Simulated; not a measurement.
# Pd3YbB, a composed functional: a self-consistent calculation at fixed positions

Program: an electronic-structure code (development build), plane waves with its own PAW datasets. The cell is a known structure type with other elements put in, then strained and with its atoms displaced. It was generated, and needn't be a real material.

## Input

Lengths are in Å, energies in eV and positions fractional. Keys for the starting density, mixing and convergence are left out.

```yaml
crystal:
  lattice:
    - [4.090724, 0.012862, -0.126588]
    - [0.012862, 3.979058, 0.013235]
    - [-0.126588, 0.013235, 4.039951]
  atoms:
    - { symbol: Pd, position: [0.039347, 0.492198, 0.500582] }
    - { symbol: Pd, position: [0.502233, 0.971049, 0.503266] }
    - { symbol: Pd, position: [0.504168, 0.480156, 0.017218] }
    - { symbol: Yb, position: [0.984932, 0.99816, 0.953986] }
    - { symbol: B, position: [0.495847, 0.504897, 0.517987] }
kpoints:
  mp_grid: { grid: [5, 5, 5], shift: [0.5, 0.5, 0.5] }
magnetization:
  spin_polarized: false
scf:
  occupations: { method: methfessel_paxton, width: 0.0262 }
  lower_state_search: "off"
hamiltonian:
  pseudopotentials: { kind: paw }
  xc:
    exchange: { pbe: { weight: 1.0, kappa: 1.032, mu: 0.2671 } }
    correlation: pbesol
basis:
  ecutwfc: 420
```

## Result

- Free energy: -35102.1245 eV per cell, -7020.4249 eV per atom (its zero depends on the PAW datasets)
- Energy extrapolated to zero smearing: -35102.1244 eV per cell
- Valence electrons: 81
- k-points at the start of the run: 63
- Spin: not polarised

Electrons near each atom are the smooth valence density's integral over a sphere (radii in Å: Pd 1.40, Yb 1.40, B 1.15). The spheres may overlap, only waves up to 11 Å⁻¹ are summed, and the values aren't ionic charges.

| Atom | Electrons |
|---|---|
| Pd 1 | 17.91 |
| Pd 2 | 17.97 |
| Pd 3 | 17.87 |
| Yb 4 | 22.40 |
| B 5 | 3.99 |

Long-wave Fourier components of the smooth valence density, as its integral over the cell times exp(-iG·r), in electrons:

| h k l | d, Å | Re | Im |
|---|---|---|---|
| 1 0 0 | 4.085 | 2.58 | -1.13 |
| 0 0 1 | 4.034 | 2.26 | 4.51 |
| 0 1 0 | 3.979 | 3.01 | 0.40 |
| 1 0 -1 | 2.964 | 6.22 | -1.03 |
| 1 1 0 | 2.860 | 6.30 | 3.14 |
| 0 1 1 | 2.843 | 5.46 | 3.04 |
| 1 -1 0 | 2.841 | 6.56 | 5.21 |
| 0 1 -1 | 2.823 | 5.94 | -8.49 |
| 1 0 1 | 2.785 | 5.27 | 9.63 |
| 1 -1 -1 | 2.377 | 40.2 | -7.78 |
| 1 1 -1 | 2.377 | 40.2 | -0.80 |
| 1 1 1 | 2.292 | 38.1 | 4.73 |
| 1 -1 1 | 2.272 | 37.3 | -1.89 |
| 2 0 0 | 2.042 | 34.4 | -1.93 |

This state isn't known to be the ground state.
